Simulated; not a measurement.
# Sn2Ni2Co2, a composed functional: a self-consistent calculation at fixed positions

Program: an electronic-structure code (development build), plane waves with its own PAW datasets. The cell is disordered. It was generated, and needn't be a real material.

## Input

Lengths are in Å, energies in eV and positions fractional. Keys for the starting density, mixing and convergence are left out.

```yaml
crystal:
  lattice:
    - [5.217437, 0.066007, -0.396842]
    - [-0.740887, 4.299737, 0.22896]
    - [0.611758, -0.78173, 3.77904]
  atoms:
    - { symbol: Sn, position: [0.43408, 0.833756, 0.581644] }
    - { symbol: Sn, position: [0.838824, 0.126009, 0.186071] }
    - { symbol: Ni, position: [0.138015, 0.252924, 0.674621] }
    - { symbol: Ni, position: [0.137684, 0.725256, 0.093193] }
    - { symbol: Co, position: [0.83895, 0.611709, 0.633343] }
    - { symbol: Co, position: [0.501394, 0.428889, 0.05163] }
kpoints:
  mp_grid: { grid: [4, 4, 5], shift: [0.0, 0.5, 0.0] }
magnetization:
  spin_polarized: false
scf:
  occupations: { method: fermi_dirac, width: 0.0239 }
  lower_state_search: "off"
hamiltonian:
  pseudopotentials: { kind: paw }
  xc: { exchange: r2scan, correlation: pbe }
basis:
  ecutwfc: 500
```

## Result

- Free energy: -34025.0421 eV per cell, -5670.8404 eV per atom (its zero depends on the PAW datasets)
- Energy extrapolated to zero smearing: -34025.0376 eV per cell
- Valence electrons: 98
- k-points at the start of the run: 40
- Spin: not polarised

Electrons near each atom are the smooth valence density's integral over a sphere (radii in Å: Sn 1.40, Ni 1.38, Co 1.39). The spheres may overlap, only waves up to 11 Å⁻¹ are summed, and the values aren't ionic charges.

| Atom | Electrons |
|---|---|
| Sn 1 | 12.58 |
| Sn 2 | 12.56 |
| Ni 3 | 17.88 |
| Ni 4 | 17.95 |
| Co 5 | 16.82 |
| Co 6 | 16.72 |

Long-wave Fourier components of the smooth valence density, as its integral over the cell times exp(-iG·r), in electrons:

| h k l | d, Å | Re | Im |
|---|---|---|---|
| 1 0 0 | 5.157 | 9.53 | -6.66 |
| 0 1 0 | 4.255 | -14.4 | 4.50 |
| 0 0 1 | 3.843 | 4.93 | 6.87 |
| 1 -1 0 | 3.553 | 3.07 | -3.02 |
| 1 0 1 | 3.164 | -1.11 | -1.17 |
| 0 1 -1 | 3.115 | -10.4 | 4.30 |
| 1 1 0 | 3.065 | 4.94 | -3.27 |
| 1 0 -1 | 3.005 | -8.50 | -9.80 |
| 1 -1 1 | 2.868 | 0.43 | 3.72 |
| 0 1 1 | 2.646 | -3.49 | -6.33 |
| 2 0 0 | 2.579 | 4.12 | -3.11 |
| 1 1 -1 | 2.502 | 10.4 | 55.6 |
| 1 -1 -1 | 2.409 | -0.30 | -17.6 |
| 2 -1 0 | 2.368 | 0.91 | 3.18 |

This state isn't known to be the ground state.
